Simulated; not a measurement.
# Ge6Lu6Ir4, PBE: a self-consistent calculation at fixed positions

Program: an electronic-structure code (development build), plane waves with its own PAW datasets. The cell matches entry 1537054 of the Crystallography Open Database, at 1.045 times its volume per atom.

## Input

Lengths are in Å, energies in eV and positions fractional. Keys for the starting density, mixing and convergence are left out.

```yaml
crystal:
  lattice:
    - [4.327871, 0.0, 0.0]
    - [2.163936, -5.170614, 0.0]
    - [0.0, 0.0, -14.195215]
  atoms:
    - { symbol: Ge, position: [0.848, 0.304, 0.75] }
    - { symbol: Ge, position: [0.152, 0.696, 0.25] }
    - { symbol: Lu, position: [0.41515, 0.1697, 0.88946] }
    - { symbol: Lu, position: [0.58485, 0.8303, 0.38946] }
    - { symbol: Lu, position: [0.58485, 0.8303, 0.11054] }
    - { symbol: Lu, position: [0.41515, 0.1697, 0.61054] }
    - { symbol: Ir, position: [0.70089, 0.59822, 0.898] }
    - { symbol: Ir, position: [0.29911, 0.40178, 0.398] }
    - { symbol: Ir, position: [0.29911, 0.40178, 0.102] }
    - { symbol: Ir, position: [0.70089, 0.59822, 0.602] }
    - { symbol: Ge, position: [0.122, 0.756, 0.96474] }
    - { symbol: Ge, position: [0.878, 0.244, 0.46474] }
    - { symbol: Ge, position: [0.878, 0.244, 0.03526] }
    - { symbol: Ge, position: [0.122, 0.756, 0.53526] }
    - { symbol: Lu, position: [0.14125, 0.7175, 0.75] }
    - { symbol: Lu, position: [0.85875, 0.2825, 0.25] }
kpoints:
  mp_grid: { grid: [5, 4, 2], shift: [0.0, 0.5, 0.0] }
magnetization:
  spin_polarized: false
scf:
  occupations: { method: fermi_dirac }
  lower_state_search: "off"
hamiltonian:
  pseudopotentials: { kind: paw }
  xc: pbe
basis:
  ecutwfc: 420
```

## Result

- Free energy: -161919.8477 eV per cell, -10119.9905 eV per atom (its zero depends on the PAW datasets)
- Energy extrapolated to zero smearing: -161919.7338 eV per cell
- Valence electrons: 302
- k-points at the start of the run: 20
- Spin: not polarised

Electrons near each atom are the smooth valence density's integral over a sphere (radii in Å: Ge 1.40, Lu 1.40, Ir 1.40). The spheres may overlap, only waves up to 11 Å⁻¹ are summed, and the values aren't ionic charges.

| Atom | Electrons |
|---|---|
| Ge 1 | 13.16 |
| Ge 2 | 13.16 |
| Lu 3 | 22.87 |
| Lu 4 | 22.87 |
| Lu 5 | 22.87 |
| Lu 6 | 22.87 |
| Ir 7 | 16.11 |
| Ir 8 | 16.11 |
| Ir 9 | 16.11 |
| Ir 10 | 16.11 |
| Ge 11 | 13.20 |
| Ge 12 | 13.20 |
| Ge 13 | 13.20 |
| Ge 14 | 13.20 |
| Lu 15 | 22.88 |
| Lu 16 | 22.88 |

Long-wave Fourier components of the smooth valence density, as its integral over the cell times exp(-iG·r), in electrons:

| h k l | d, Å | Re | Im |
|---|---|---|---|
| 0 0 2 | 7.098 | 8.92 | 0.00 |
| 0 1 0 | 5.171 | -19.5 | 0.00 |
| 0 1 1 | 4.858 | -1.09 | 0.00 |
| 0 1 -1 | 4.858 | 1.09 | 0.00 |
| 0 1 2 | 4.179 | 12.4 | 0.00 |
| 0 1 -2 | 4.179 | 12.4 | 0.00 |
| 1 0 0 | 3.992 | -13.5 | 0.00 |
| 1 1 0 | 3.992 | -13.5 | 0.00 |
| 1 0 1 | 3.843 | 16.3 | 0.00 |
| 1 0 -1 | 3.843 | -16.3 | 0.00 |
| 1 1 1 | 3.843 | -16.3 | 0.00 |
| 1 1 -1 | 3.843 | 16.3 | 0.00 |
| 0 0 4 | 3.549 | -23.4 | 0.00 |
| 0 1 3 | 3.491 | 22.7 | 0.00 |

This state isn't known to be the ground state.
